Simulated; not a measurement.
# Nb2P2S2, PBE: a self-consistent calculation at fixed positions

Program: an electronic-structure code (development build), plane waves with its own PAW datasets. The cell is strained, with displaced atoms. It was generated, and needn't be a real material.

## Input

Lengths are in Å, energies in eV and positions fractional. Keys for the starting density, mixing and convergence are left out.

```yaml
crystal:
  lattice:
    - [0.041527, -0.102413, 4.699823]
    - [3.513502, -0.033751, 0.030216]
    - [1.677674, 6.140029, -2.463552]
  atoms:
    - { symbol: Nb, position: [0.622894, 0.909267, 0.239025] }
    - { symbol: Nb, position: [0.363472, 0.108926, 0.762285] }
    - { symbol: P, position: [0.218172, 0.495019, 0.989868] }
    - { symbol: P, position: [0.774009, 0.484322, 0.022759] }
    - { symbol: S, position: [0.212633, 0.791146, 0.428567] }
    - { symbol: S, position: [0.789473, 0.213015, 0.595319] }
kpoints:
  mp_grid: { grid: [4, 5, 3], shift: [0.5, 0.5, 0.5] }
magnetization:
  spin_polarized: false
scf:
  occupations: { method: cold, width: 0.142 }
  lower_state_search: "off"
hamiltonian:
  pseudopotentials: { kind: paw }
  xc: pbe
basis:
  ecutwfc: 420
```

## Result

- Free energy: -12424.7533 eV per cell, -2070.7922 eV per atom (its zero depends on the PAW datasets)
- Energy extrapolated to zero smearing: -12424.7526 eV per cell
- Valence electrons: 48
- k-points at the start of the run: 30
- Spin: not polarised

Electrons near each atom are the smooth valence density's integral over a sphere (radii in Å: Nb 1.40, P 1.39, S 1.32). The spheres may overlap, only waves up to 11 Å⁻¹ are summed, and the values aren't ionic charges.

| Atom | Electrons |
|---|---|
| Nb 1 | 11.37 |
| Nb 2 | 11.38 |
| P 3 | 4.91 |
| P 4 | 4.91 |
| S 5 | 5.38 |
| S 6 | 5.38 |

Long-wave Fourier components of the smooth valence density, as its integral over the cell times exp(-iG·r), in electrons:

| h k l | d, Å | Re | Im |
|---|---|---|---|
| 0 0 1 | 6.101 | 0.84 | 0.33 |
| 1 0 -1 | 4.447 | -11.9 | -0.50 |
| 1 0 0 | 4.321 | -9.67 | -0.53 |
| 0 1 0 | 3.392 | 9.46 | -1.03 |
| 0 1 1 | 3.359 | 7.06 | -0.88 |
| 1 0 -2 | 3.141 | 3.69 | -0.20 |
| 0 0 2 | 3.050 | -7.27 | -0.61 |
| 1 0 1 | 3.011 | 6.28 | 0.65 |
| 1 1 0 | 2.836 | -8.15 | 0.07 |
| 1 -1 -1 | 2.790 | -8.06 | -0.94 |
| 0 1 -1 | 2.683 | -11.5 | -0.13 |
| 0 1 2 | 2.634 | -13.4 | 1.02 |
| 1 1 -1 | 2.613 | -6.53 | -0.15 |
| 1 -1 -2 | 2.548 | -3.35 | -0.53 |

This state isn't known to be the ground state.
